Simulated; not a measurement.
# PLiB4Zn, PBE: a self-consistent calculation at fixed positions

Program: an electronic-structure code (development build), plane waves with its own PAW datasets. The cell is a known structure type with other elements put in, then strained and with its atoms displaced. It was generated, and needn't be a real material.

## Input

Lengths are in Å, energies in eV and positions fractional. Keys for the starting density, mixing and convergence are left out.

```yaml
crystal:
  lattice:
    - [0.02813, 4.747991, -0.008763]
    - [4.752219, 0.02813, 0.005161]
    - [2.386166, 2.394867, -3.686282]
  atoms:
    - { symbol: P, position: [0.761424, 0.276096, 0.50437] }
    - { symbol: Li, position: [0.502303, 0.514227, 0.984727] }
    - { symbol: B, position: [0.389354, 0.902229, 0.761446] }
    - { symbol: B, position: [0.100245, 0.151366, 0.254178] }
    - { symbol: B, position: [0.811966, 0.345838, 0.745736] }
    - { symbol: B, position: [0.616143, 0.623767, 0.248291] }
    - { symbol: Zn, position: [0.971861, 0.991298, 0.063156] }
kpoints:
  mp_grid: { grid: [5, 5, 5], shift: [0.5, 0.5, 0.0] }
magnetization:
  spin_polarized: false
scf:
  occupations: { method: fermi_dirac }
  lower_state_search: "off"
hamiltonian:
  pseudopotentials: { kind: paw }
  xc: pbe
basis:
  ecutwfc: 420
```

## Result

- Free energy: -4888.4321 eV per cell, -698.3474 eV per atom (its zero depends on the PAW datasets)
- Energy extrapolated to zero smearing: -4888.3767 eV per cell
- Valence electrons: 32
- k-points at the start of the run: 63
- Spin: not polarised

Electrons near each atom are the smooth valence density's integral over a sphere (radii in Å: P 1.39, Li 1.40, B 1.15, Zn 1.40). The spheres may overlap, only waves up to 11 Å⁻¹ are summed, and the values aren't ionic charges.

| Atom | Electrons |
|---|---|
| P 1 | 6.07 |
| Li 2 | 3.98 |
| B 3 | 2.64 |
| B 4 | 3.00 |
| B 5 | 3.20 |
| B 6 | 2.67 |
| Zn 7 | 12.18 |

Long-wave Fourier components of the smooth valence density, as its integral over the cell times exp(-iG·r), in electrons:

| h k l | d, Å | Re | Im |
|---|---|---|---|
| 1 0 1 | 3.998 | 6.17 | -5.97 |
| 0 1 0 | 3.998 | 7.09 | -2.76 |
| 0 1 1 | 3.990 | 7.73 | 0.29 |
| 1 0 0 | 3.984 | 6.85 | 5.20 |
| 0 0 1 | 3.684 | 8.38 | -3.27 |
| 1 1 1 | 3.379 | 8.31 | -0.55 |
| 1 -1 0 | 3.339 | 8.49 | 1.14 |
| 1 1 2 | 2.491 | 8.72 | -0.81 |
| 1 1 0 | 2.489 | 10.4 | -2.25 |
| 1 -1 1 | 2.479 | 10.5 | -5.35 |
| 1 -1 -1 | 2.469 | 8.56 | 7.38 |
| 0 2 1 | 2.376 | 6.44 | -2.33 |
| 2 0 1 | 2.374 | 6.98 | -1.21 |
| 1 0 2 | 2.185 | 4.44 | -3.82 |

This state isn't known to be the ground state.
